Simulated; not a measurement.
# GeCu2Se4Cd, revPBE0: a self-consistent calculation at fixed positions

Program: an electronic-structure code (development build), plane waves with its own PAW datasets. The cell is strained, with displaced atoms. It was generated, and needn't be a real material.

## Input

Lengths are in Å, energies in eV and positions fractional. Keys for the starting density, mixing and convergence are left out.

```yaml
crystal:
  lattice:
    - [0.065414, 5.751213, -0.017062]
    - [5.74237, 0.065414, -0.096605]
    - [2.996774, 2.924718, -5.633124]
  atoms:
    - { symbol: Ge, position: [0.479773, 0.4857, 0.989977] }
    - { symbol: Cu, position: [0.204716, 0.778314, 0.508056] }
    - { symbol: Cu, position: [0.732217, 0.208838, 0.557199] }
    - { symbol: Se, position: [0.406925, 0.379621, 0.736324] }
    - { symbol: Se, position: [0.525313, 0.151226, 0.29241] }
    - { symbol: Se, position: [0.894511, 0.859904, 0.743164] }
    - { symbol: Se, position: [0.106259, 0.588915, 0.293526] }
    - { symbol: Cd, position: [0.974778, 0.030191, 0.015271] }
kpoints:
  mp_grid: { grid: [2, 2, 2], shift: [0, 0, 0] }
magnetization:
  spin_polarized: false
scf:
  occupations: { method: fermi_dirac }
hamiltonian:
  pseudopotentials: { kind: paw }
  xc: revpbe0
total_charge: -1
basis:
  ecutwfc: 420
```

## Result

The hybrid ran on the mesh above. Its free energy and density were then corrected to a 4×4×3 mesh, by adding the change that a revPBE run showed between the two meshes.

- Free energy: -47701.9322 eV per cell, -5962.7415 eV per atom (its zero depends on the PAW datasets)
- Valence electrons: 137
- k-points at the start of the run: 8
- Spin: not polarised

Electrons near each atom are the smooth valence density's integral over a sphere (radii in Å: Ge 1.40, Cu 1.40, Se 1.40, Cd 1.40). The spheres may overlap, only waves up to 11 Å⁻¹ are summed, and the values aren't ionic charges.

| Atom | Electrons |
|---|---|
| Ge 1 | 13.15 |
| Cu 2 | 19.05 |
| Cu 3 | 18.79 |
| Se 4 | 15.30 |
| Se 5 | 15.27 |
| Se 6 | 15.47 |
| Se 7 | 15.16 |
| Cd 8 | 18.74 |

Long-wave Fourier components of the smooth valence density, as its integral over the cell times exp(-iG·r), in electrons:

| h k l | d, Å | Re | Im |
|---|---|---|---|
| 0 0 1 | 5.574 | -13.5 | 7.05 |
| 0 1 1 | 5.173 | -0.98 | -2.54 |
| 1 0 1 | 5.121 | -8.75 | 3.01 |
| 1 0 0 | 5.099 | 4.54 | -3.73 |
| 0 1 0 | 5.035 | 7.36 | -6.64 |
| 1 1 1 | 4.109 | -6.41 | 4.99 |
| 1 -1 0 | 4.017 | -1.52 | -11.7 |
| 1 1 2 | 3.352 | 50.2 | -51.3 |
| 1 -1 -1 | 3.289 | 57.1 | -22.9 |
| 1 1 0 | 3.264 | 47.1 | 52.6 |
| 1 -1 1 | 3.229 | 52.0 | 46.4 |
| 0 1 2 | 3.168 | 5.17 | -5.44 |
| 1 0 2 | 3.129 | 20.3 | -1.96 |
| 1 0 -1 | 3.113 | 12.0 | 3.53 |

This state isn't known to be the ground state.
